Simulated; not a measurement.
# DyBrH2O4, PBE +U: a self-consistent calculation at fixed positions

Program: an electronic-structure code (development build), plane waves with its own PAW datasets. The cell is a known structure type with other elements put in, at an estimated volume. It was generated, and needn't be a real material.

## Input

Lengths are in Å, energies in eV and positions fractional. Keys for the starting density, mixing and convergence are left out.

```yaml
crystal:
  lattice:
    - [3.40019744, 0.0, 0.0]
    - [0.0, 3.40019744, 0.0]
    - [0.0, 0.0, 8.02906113]
  atoms:
    - { symbol: Dy, position: [0.0, 0.0, 0.0], spin: 5.0 }
    - { symbol: Br, position: [0.0, 0.0, 0.5] }
    - { symbol: H, position: [0.5, 0.5, 0.7277] }
    - { symbol: H, position: [0.5, 0.5, 0.2723] }
    - { symbol: O, position: [0.5, 0.0, 0.85] }
    - { symbol: O, position: [0.0, 0.5, 0.85] }
    - { symbol: O, position: [0.5, 0.0, 0.15] }
    - { symbol: O, position: [0.0, 0.5, 0.15] }
kpoints:
  mp_grid: { grid: [5, 5, 3], shift: [0.5, 0.5, 0.0] }
magnetization:
  spin_polarized: true
scf:
  occupations: { method: fermi_dirac }
hamiltonian:
  pseudopotentials: { kind: paw }
  xc: pbe
  hubbard:
    projectors: all-electron-ortho-atomic
    sites: [{ species: Dy, l: f, u_eff: 7.43 }]
basis:
  ecutwfc: 420
```

## Result

- Free energy: -15677.3115 eV per cell, -1959.6639 eV per atom (its zero depends on the PAW datasets)
- Energy extrapolated to zero smearing: -15677.2317 eV per cell
- Valence electrons: 53
- k-points at the start of the run: 38 (the crystal's symmetry wasn't imposed)
- Spin: collinear
- Total spin moment of the cell: about 8.8 μB

Electrons near each atom are the smooth valence density's integral over a sphere (radii in Å: Dy 1.40, Br 1.40, H 0.66, O 0.95). The spheres may overlap, only waves up to 11 Å⁻¹ are summed, and the values aren't ionic charges. The spin moments are the program's own, from other spheres that don't overlap.

| Atom | Electrons | Spin moment, μB |
|---|---|---|
| Dy 1 | 18.84 | 5.23 |
| Br 2 | 5.78 | 0.59 |
| H 3 | 0.31 | -0.07 |
| H 4 | 0.31 | -0.07 |
| O 5 | 5.56 | 0.66 |
| O 6 | 5.55 | 0.68 |
| O 7 | 5.56 | 0.66 |
| O 8 | 5.55 | 0.68 |

Eigenvalues of the Hubbard occupation matrices (spin up; spin down):

- Dy 1 4f: 1.00 1.00 1.00 1.00 1.00 1.00 1.00; 0.01 0.01 0.01 0.02 0.02 0.71 0.97

Long-wave Fourier components of the smooth valence density, as its integral over the cell times exp(-iG·r), in electrons:

| h k l | d, Å | Re | Im |
|---|---|---|---|
| 0 0 1 | 8.029 | 25.5 | 0.00 |
| 0 0 2 | 4.014 | 11.5 | 0.00 |
| 0 1 0 | 3.400 | 16.1 | 0.00 |
| 1 0 0 | 3.400 | 16.1 | 0.00 |
| 0 1 1 | 3.131 | 9.98 | 0.00 |
| 0 1 -1 | 3.131 | 9.98 | 0.00 |
| 1 0 1 | 3.131 | 9.96 | 0.00 |
| 1 0 -1 | 3.131 | 9.96 | 0.00 |
| 0 0 3 | 2.676 | -5.88 | 0.00 |
| 0 1 2 | 2.595 | 13.9 | 0.00 |
| 0 1 -2 | 2.595 | 13.9 | 0.00 |
| 1 0 2 | 2.595 | 13.9 | 0.00 |
| 1 0 -2 | 2.595 | 13.9 | 0.00 |
| 1 1 0 | 2.404 | -2.29 | 0.00 |

This state isn't known to be the ground state. An open f shell has many self-consistent states, and a run often ends in a higher one.
